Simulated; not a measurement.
# Cu4Fe4Se8, a composed functional: a self-consistent calculation at fixed positions

Program: an electronic-structure code (development build), plane waves with its own PAW datasets. The cell is a crystal's, with a point defect. It was generated, and needn't be a real material.

## Input

Lengths are in Å, energies in eV and positions fractional. Keys for the starting density, mixing and convergence are left out.

```yaml
crystal:
  lattice:
    - [5.626344, 0.050658, -0.024663]
    - [0.050658, 5.687285, -0.037392]
    - [-0.049277, -0.074709, 11.318501]
  atoms:
    - { symbol: Cu, position: [0.009126, 0.008547, 0.994337] }
    - { symbol: Fe, position: [0.990226, 0.999502, 0.506886] }
    - { symbol: Cu, position: [0.008268, 0.985016, 0.248611] }
    - { symbol: Cu, position: [0.981192, 0.01112, 0.748112] }
    - { symbol: Fe, position: [0.986649, 0.498951, 0.989402] }
    - { symbol: Fe, position: [0.526604, 0.998662, 0.00647] }
    - { symbol: Fe, position: [0.98377, 0.505452, 0.502076] }
    - { symbol: Cu, position: [0.516144, 0.018235, 0.503775] }
    - { symbol: Se, position: [0.246521, 0.237875, 0.125562] }
    - { symbol: Se, position: [0.264666, 0.731839, 0.872383] }
    - { symbol: Se, position: [0.76787, 0.733568, 0.118245] }
    - { symbol: Se, position: [0.74124, 0.249143, 0.89199] }
    - { symbol: Se, position: [0.267132, 0.722066, 0.368299] }
    - { symbol: Se, position: [0.25053, 0.274683, 0.631628] }
    - { symbol: Se, position: [0.739377, 0.239919, 0.372339] }
    - { symbol: Se, position: [0.741415, 0.758934, 0.620092] }
kpoints:
  mp_grid: { grid: [3, 3, 2], shift: [0.5, 0.5, 0.0] }
magnetization:
  spin_polarized: false
scf:
  occupations: { method: fermi_dirac }
  lower_state_search: "off"
hamiltonian:
  pseudopotentials: { kind: paw }
  xc: { exchange: r2scan, correlation: pbe }
basis:
  ecutwfc: 500
```

## Result

- Free energy: -88282.2349 eV per cell, -5517.6397 eV per atom (its zero depends on the PAW datasets)
- Energy extrapolated to zero smearing: -88281.9825 eV per cell
- Valence electrons: 268
- k-points at the start of the run: 10
- Spin: not polarised

Electrons near each atom are the smooth valence density's integral over a sphere (radii in Å: Cu 1.40, Fe 1.40, Se 1.40). The spheres may overlap, only waves up to 11 Å⁻¹ are summed, and the values aren't ionic charges.

| Atom | Electrons |
|---|---|
| Cu 1 | 18.69 |
| Fe 2 | 15.51 |
| Cu 3 | 18.46 |
| Cu 4 | 18.39 |
| Fe 5 | 15.62 |
| Fe 6 | 15.54 |
| Fe 7 | 15.43 |
| Cu 8 | 18.55 |
| Se 9 | 15.06 |
| Se 10 | 14.98 |
| Se 11 | 15.13 |
| Se 12 | 15.28 |
| Se 13 | 14.92 |
| Se 14 | 15.00 |
| Se 15 | 15.06 |
| Se 16 | 15.16 |

Long-wave Fourier components of the smooth valence density, as its integral over the cell times exp(-iG·r), in electrons:

| h k l | d, Å | Re | Im |
|---|---|---|---|
| 0 0 1 | 11.318 | 2.01 | 1.22 |
| 0 1 0 | 5.686 | 64.5 | -2.10 |
| 0 0 2 | 5.659 | 58.7 | -1.43 |
| 1 0 0 | 5.625 | 59.9 | 7.72 |
| 0 1 -1 | 5.108 | -1.32 | 0.12 |
| 1 0 -1 | 5.055 | 10.0 | -1.92 |
| 0 1 1 | 5.055 | 2.49 | -1.42 |
| 1 0 1 | 5.020 | 6.61 | -0.04 |
| 0 1 -2 | 4.037 | 0.23 | 1.69 |
| 1 1 0 | 4.035 | 6.90 | 8.47 |
| 1 0 -2 | 4.007 | -6.50 | 14.3 |
| 0 1 2 | 3.985 | 0.29 | -8.37 |
| 1 0 2 | 3.973 | -5.78 | 9.26 |
| 1 -1 0 | 3.964 | 6.44 | 6.03 |

This state isn't known to be the ground state.
